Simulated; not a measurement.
# CHf, a composed functional: a self-consistent calculation at fixed positions

Program: an electronic-structure code (development build), plane waves with its own PAW datasets. The cell is a known structure type with other elements put in, then strained and with its atoms displaced. It was generated, and needn't be a real material.

## Input

Lengths are in Å, energies in eV and positions fractional. Keys for the starting density, mixing and convergence are left out.

```yaml
crystal:
  lattice:
    - [0.023656, 2.471707, 2.420577]
    - [2.44023, 0.029614, 2.414618]
    - [2.475189, 2.500708, -0.005345]
  atoms:
    - { symbol: C, position: [0.870803, 0.953031, 0.034039] }
    - { symbol: Hf, position: [0.569968, 0.402859, 0.485213] }
kpoints:
  mp_grid: { grid: [4, 4, 4], shift: [0, 0, 0] }
magnetization:
  spin_polarized: false
scf:
  occupations: { method: fermi_dirac }
hamiltonian:
  pseudopotentials: { kind: paw }
  xc:
    exchange: pbe
    correlation: pbe
    exx: { coeff: 0.19, omega: 0.134 }
basis:
  ecutwfc: 420
```

## Result

The hybrid ran on the mesh above. Its free energy and density were then corrected to a 6×6×6 mesh, by adding the change that a PBE run showed between the two meshes.

- Free energy: -15973.5085 eV per cell, -7986.7543 eV per atom (its zero depends on the PAW datasets)
- Valence electrons: 30
- k-points at the start of the run: 36
- Spin: not polarised

Electrons near each atom are the smooth valence density's integral over a sphere (radii in Å: C 1.06, Hf 1.40). The spheres may overlap, only waves up to 11 Å⁻¹ are summed, and the values aren't ionic charges.

| Atom | Electrons |
|---|---|
| C 1 | 3.87 |
| Hf 2 | 24.11 |

Long-wave Fourier components of the smooth valence density, as its integral over the cell times exp(-iG·r), in electrons:

| h k l | d, Å | Re | Im |
|---|---|---|---|
| 0 0 1 | 2.850 | -14.4 | -2.06 |
| 1 1 1 | 2.842 | -14.7 | -2.53 |
| 1 0 0 | 2.806 | -13.5 | 8.80 |
| 0 1 0 | 2.797 | -11.4 | -8.82 |
| 1 0 1 | 2.471 | 15.7 | -3.99 |
| 0 1 1 | 2.445 | 13.2 | 9.75 |
| 1 1 0 | 2.420 | 15.3 | 4.17 |
| 1 1 2 | 1.759 | 10.2 | 4.07 |
| 2 1 1 | 1.729 | 9.74 | -1.00 |
| 0 1 -1 | 1.729 | 9.24 | 5.28 |
| 1 0 -1 | 1.724 | 8.95 | -4.40 |
| 1 -1 0 | 1.718 | 5.57 | -8.22 |
| 1 2 1 | 1.716 | 6.56 | 8.22 |
| 1 0 2 | 1.496 | -7.28 | 2.09 |

This state isn't known to be the ground state.
